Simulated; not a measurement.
# Pa, PBE: a self-consistent calculation at fixed positions

Program: an electronic-structure code (development build), plane waves with its own PAW datasets. The cell matches entry 2310022 of the Crystallography Open Database, at 0.989 times its volume per atom.

## Input

Lengths are in Å, energies in eV and positions fractional. Keys for the starting density, mixing and convergence are left out.

```yaml
crystal:
  lattice:
    - [-1.955249, 1.955249, 1.613018]
    - [1.955249, -1.955249, 1.613018]
    - [1.955249, 1.955249, -1.613018]
  atoms:
    - { symbol: Pa, position: [0.0, 0.0, 0.0] }
kpoints:
  mp_grid: { grid: [7, 7, 6], shift: [0.5, 0.5, 0.5] }
magnetization:
  spin_polarized: false
scf:
  occupations: { method: fermi_dirac }
  lower_state_search: "off"
hamiltonian:
  pseudopotentials: { kind: paw }
  xc: pbe
basis:
  ecutwfc: 420
```

## Result

- Free energy: -13647.8166 eV per cell, -13647.8166 eV per atom (its zero depends on the PAW datasets)
- Energy extrapolated to zero smearing: -13647.7707 eV per cell
- Valence electrons: 13
- k-points at the start of the run: 84
- Spin: not polarised

Electrons near each atom are the smooth valence density's integral over a sphere (radii in Å: Pa 1.40). The spheres may overlap, only waves up to 11 Å⁻¹ are summed, and the values aren't ionic charges.

| Atom | Electrons |
|---|---|
| Pa 1 | 10.04 |

Long-wave Fourier components of the smooth valence density, as its integral over the cell times exp(-iG·r), in electrons:

| h k l | d, Å | Re | Im |
|---|---|---|---|
| 0 0 1 | 2.765 | 3.98 | 0.00 |
| 1 -1 0 | 2.765 | 3.95 | 0.00 |
| 1 0 0 | 2.489 | 3.08 | 0.00 |
| 1 0 -1 | 2.489 | 3.08 | 0.00 |
| 0 1 0 | 2.489 | 3.08 | 0.00 |
| 0 1 -1 | 2.489 | 3.08 | 0.00 |
| 1 -1 1 | 1.955 | 1.45 | 0.00 |
| 1 -1 -1 | 1.955 | 1.45 | 0.00 |
| 1 1 -1 | 1.613 | 0.55 | 0.00 |
| 0 1 -2 | 1.538 | 0.34 | 0.00 |
| 1 0 1 | 1.538 | 0.34 | 0.00 |
| 1 0 -2 | 1.538 | 0.34 | 0.00 |
| 1 -2 1 | 1.538 | 0.34 | 0.00 |
| 2 -1 0 | 1.538 | 0.34 | 0.00 |

This state isn't known to be the ground state.
